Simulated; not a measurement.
# V2Ga4H2, BLYP: a self-consistent calculation at fixed positions

Program: an electronic-structure code (development build), plane waves with its own PAW datasets. The cell is a known structure type with other elements put in, at an estimated volume. It was generated, and needn't be a real material.

## Input

Lengths are in Å, energies in eV and positions fractional. Keys for the starting density, mixing and convergence are left out.

```yaml
crystal:
  lattice:
    - [3.51962617, 0.0, 0.0]
    - [-3.51962617, 6.09618066, 0.0]
    - [0.0, -2.0320562, 5.29810458]
  atoms:
    - { symbol: V, position: [0.0, 0.0, 0.0] }
    - { symbol: V, position: [0.0, 0.5, 0.0] }
    - { symbol: Ga, position: [0.6, 0.1, 0.8] }
    - { symbol: Ga, position: [0.6, 0.6, 0.8] }
    - { symbol: Ga, position: [0.4091, 0.4091, 0.2273] }
    - { symbol: Ga, position: [0.4091, 0.9091, 0.2273] }
    - { symbol: H, position: [0.4868, 0.4868, 0.4604] }
    - { symbol: H, position: [0.4868, 0.9868, 0.4604] }
kpoints:
  mp_grid: { grid: [6, 3, 4], shift: [0.0, 0.5, 0.0] }
magnetization:
  spin_polarized: false
scf:
  occupations: { method: fermi_dirac }
hamiltonian:
  pseudopotentials: { kind: paw }
  xc: blyp
basis:
  ecutwfc: 420
```

## Result

- Free energy: -21031.0354 eV per cell, -2628.8794 eV per atom (its zero depends on the PAW datasets)
- Energy extrapolated to zero smearing: -21030.9604 eV per cell
- Valence electrons: 80
- k-points at the start of the run: 28
- Spin: not polarised

Electrons near each atom are the smooth valence density's integral over a sphere (radii in Å: V 1.40, Ga 1.40, H 0.66). The spheres may overlap, only waves up to 11 Å⁻¹ are summed, and the values aren't ionic charges.

| Atom | Electrons |
|---|---|
| V 1 | 12.70 |
| V 2 | 12.70 |
| Ga 3 | 12.49 |
| Ga 4 | 12.49 |
| Ga 5 | 12.87 |
| Ga 6 | 12.87 |
| H 7 | 0.94 |
| H 8 | 0.94 |

Long-wave Fourier components of the smooth valence density, as its integral over the cell times exp(-iG·r), in electrons:

| h k l | d, Å | Re | Im |
|---|---|---|---|
| 0 0 1 | 5.298 | 30.8 | -1.30 |
| 0 2 -1 | 2.994 | -14.6 | -0.73 |
| 1 0 0 | 2.994 | -14.6 | 0.73 |
| 1 -2 0 | 2.994 | -14.6 | -0.73 |
| 0 2 0 | 2.846 | 30.2 | -0.46 |
| 1 0 -1 | 2.846 | 30.2 | 0.46 |
| 1 -2 1 | 2.846 | 30.2 | -0.46 |
| 0 0 2 | 2.649 | -13.4 | 5.83 |
| 0 2 -2 | 2.418 | -8.19 | -3.14 |
| 1 0 1 | 2.418 | -8.19 | 3.14 |
| 1 -2 -1 | 2.418 | -8.19 | -3.14 |
| 0 2 1 | 2.200 | 41.0 | -4.71 |
| 1 0 -2 | 2.200 | 41.0 | 4.71 |
| 1 -2 2 | 2.200 | 41.0 | -4.71 |

This state isn't known to be the ground state.
